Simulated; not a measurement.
# C2Hf2, PBE: a self-consistent calculation at fixed positions

Program: an electronic-structure code (development build), plane waves with its own PAW datasets. The cell is strained, with displaced atoms. It was generated, and needn't be a real material.

## Input

Lengths are in Å, energies in eV and positions fractional. Keys for the starting density, mixing and convergence are left out.

```yaml
crystal:
  lattice:
    - [-2.326045, 0.007232, 2.329131]
    - [2.329795, -0.00212, 2.332881]
    - [-0.009351, 4.632743, 0.005112]
  atoms:
    - { symbol: C, position: [0.008455, 0.008385, 0.997653] }
    - { symbol: C, position: [0.504218, 0.502621, 0.509805] }
    - { symbol: Hf, position: [0.984849, 0.004693, 0.500964] }
    - { symbol: Hf, position: [0.504241, 0.496655, 0.00461] }
kpoints:
  mp_grid: { grid: [6, 6, 4], shift: [0.0, 0.5, 0.0] }
magnetization:
  spin_polarized: false
scf:
  occupations: { method: fermi_dirac }
  lower_state_search: "off"
hamiltonian:
  pseudopotentials: { kind: paw }
  xc: pbe
basis:
  ecutwfc: 420
```

## Result

- Free energy: -31948.2589 eV per cell, -7987.0647 eV per atom (its zero depends on the PAW datasets)
- Energy extrapolated to zero smearing: -31948.2470 eV per cell
- Valence electrons: 60
- k-points at the start of the run: 72
- Spin: not polarised

Electrons near each atom are the smooth valence density's integral over a sphere (radii in Å: C 1.06, Hf 1.40). The spheres may overlap, only waves up to 11 Å⁻¹ are summed, and the values aren't ionic charges.

| Atom | Electrons |
|---|---|
| C 1 | 3.89 |
| C 2 | 3.90 |
| Hf 3 | 24.26 |
| Hf 4 | 24.26 |

Long-wave Fourier components of the smooth valence density, as its integral over the cell times exp(-iG·r), in electrons:

| h k l | d, Å | Re | Im |
|---|---|---|---|
| 0 0 1 | 4.633 | 0.00 | -0.24 |
| 0 1 0 | 3.297 | -0.01 | -1.04 |
| 1 0 0 | 3.292 | -0.08 | 2.18 |
| 1 0 1 | 2.689 | -27.8 | -0.82 |
| 0 1 -1 | 2.688 | -27.9 | -0.48 |
| 0 1 1 | 2.684 | -27.9 | 0.45 |
| 1 0 -1 | 2.678 | -27.8 | -1.74 |
| 1 1 0 | 2.331 | 31.9 | 0.58 |
| 1 -1 0 | 2.328 | 31.8 | 1.07 |
| 0 0 2 | 2.316 | 31.7 | -1.15 |
| 1 1 1 | 2.084 | 0.01 | -1.18 |
| 1 -1 1 | 2.083 | 0.05 | -2.34 |
| 1 1 -1 | 2.080 | 0.02 | -0.80 |
| 1 -1 -1 | 2.077 | 0.11 | -1.96 |

This state isn't known to be the ground state.
